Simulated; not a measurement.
# Se4Er2O10, PBE: a self-consistent calculation at fixed positions

Program: an electronic-structure code (development build), plane waves with its own PAW datasets. The cell is a known structure type with other elements put in, then strained and with its atoms displaced. It was generated, and needn't be a real material.

## Input

Lengths are in Å, energies in eV and positions fractional. Keys for the starting density, mixing and convergence are left out.

```yaml
crystal:
  lattice:
    - [0.040358, 5.16514, -0.030095]
    - [6.662043, -2.531244, 0.017704]
    - [3.22026, 0.070565, -7.862325]
  atoms:
    - { symbol: Se, position: [0.206954, 0.274124, 0.181475] }
    - { symbol: Se, position: [0.910613, 0.715522, 0.31334] }
    - { symbol: Se, position: [0.815338, 0.713631, 0.826865] }
    - { symbol: Se, position: [0.085054, 0.289654, 0.690829] }
    - { symbol: Er, position: [0.505969, 0.015426, 0.50026] }
    - { symbol: Er, position: [0.518224, 0.007758, 0.010761] }
    - { symbol: O, position: [0.872696, 0.992365, 0.256782] }
    - { symbol: O, position: [0.126479, 0.010214, 0.751145] }
    - { symbol: O, position: [0.386552, 0.262131, 0.340353] }
    - { symbol: O, position: [0.16218, 0.743642, 0.180102] }
    - { symbol: O, position: [0.610005, 0.759532, 0.669881] }
    - { symbol: O, position: [0.850425, 0.24369, 0.844859] }
    - { symbol: O, position: [0.388962, 0.256296, 0.00623] }
    - { symbol: O, position: [0.168183, 0.760898, 0.48174] }
    - { symbol: O, position: [0.61661, 0.749062, 0.979452] }
    - { symbol: O, position: [0.848789, 0.257525, 0.506059] }
kpoints:
  mp_grid: { grid: [4, 3, 3], shift: [0.5, 0.0, 0.5] }
magnetization:
  spin_polarized: false
scf:
  occupations: { method: fermi_dirac }
  lower_state_search: "off"
hamiltonian:
  pseudopotentials: { kind: paw }
  xc: pbe
basis:
  ecutwfc: 420
```

## Result

- Free energy: -51716.7753 eV per cell, -3232.2985 eV per atom (its zero depends on the PAW datasets)
- Energy extrapolated to zero smearing: -51716.1710 eV per cell
- Valence electrons: 168
- k-points at the start of the run: 18
- Spin: not polarised

Electrons near each atom are the smooth valence density's integral over a sphere (radii in Å: Se 1.40, Er 1.40, O 0.95). The spheres may overlap, only waves up to 11 Å⁻¹ are summed, and the values aren't ionic charges.

| Atom | Electrons |
|---|---|
| Se 1 | 16.01 |
| Se 2 | 15.87 |
| Se 3 | 15.77 |
| Se 4 | 15.77 |
| Er 5 | 20.43 |
| Er 6 | 20.40 |
| O 7 | 5.60 |
| O 8 | 5.58 |
| O 9 | 5.82 |
| O 10 | 5.85 |
| O 11 | 5.73 |
| O 12 | 5.89 |
| O 13 | 5.69 |
| O 14 | 5.58 |
| O 15 | 5.69 |
| O 16 | 5.60 |

Long-wave Fourier components of the smooth valence density, as its integral over the cell times exp(-iG·r), in electrons:

| h k l | d, Å | Re | Im |
|---|---|---|---|
| 0 0 1 | 7.863 | 1.37 | -1.66 |
| 0 1 0 | 6.184 | 37.7 | -2.92 |
| 0 1 1 | 6.114 | 0.76 | -0.95 |
| 1 0 0 | 4.783 | -1.82 | 1.92 |
| 1 -1 0 | 4.749 | -1.12 | -0.71 |
| 1 0 1 | 4.405 | -27.4 | 4.47 |
| 1 -1 -1 | 4.331 | 31.4 | 1.45 |
| 0 1 -1 | 4.156 | -1.41 | 1.92 |
| 0 1 2 | 4.093 | 9.01 | -5.90 |
| 0 0 2 | 3.932 | 1.29 | 2.21 |
| 1 -1 1 | 3.843 | -1.93 | 1.57 |
| 1 0 -1 | 3.828 | 5.01 | 0.11 |
| 1 1 1 | 3.378 | 19.9 | 0.69 |
| 0 2 1 | 3.340 | -2.27 | -1.26 |

This state isn't known to be the ground state.
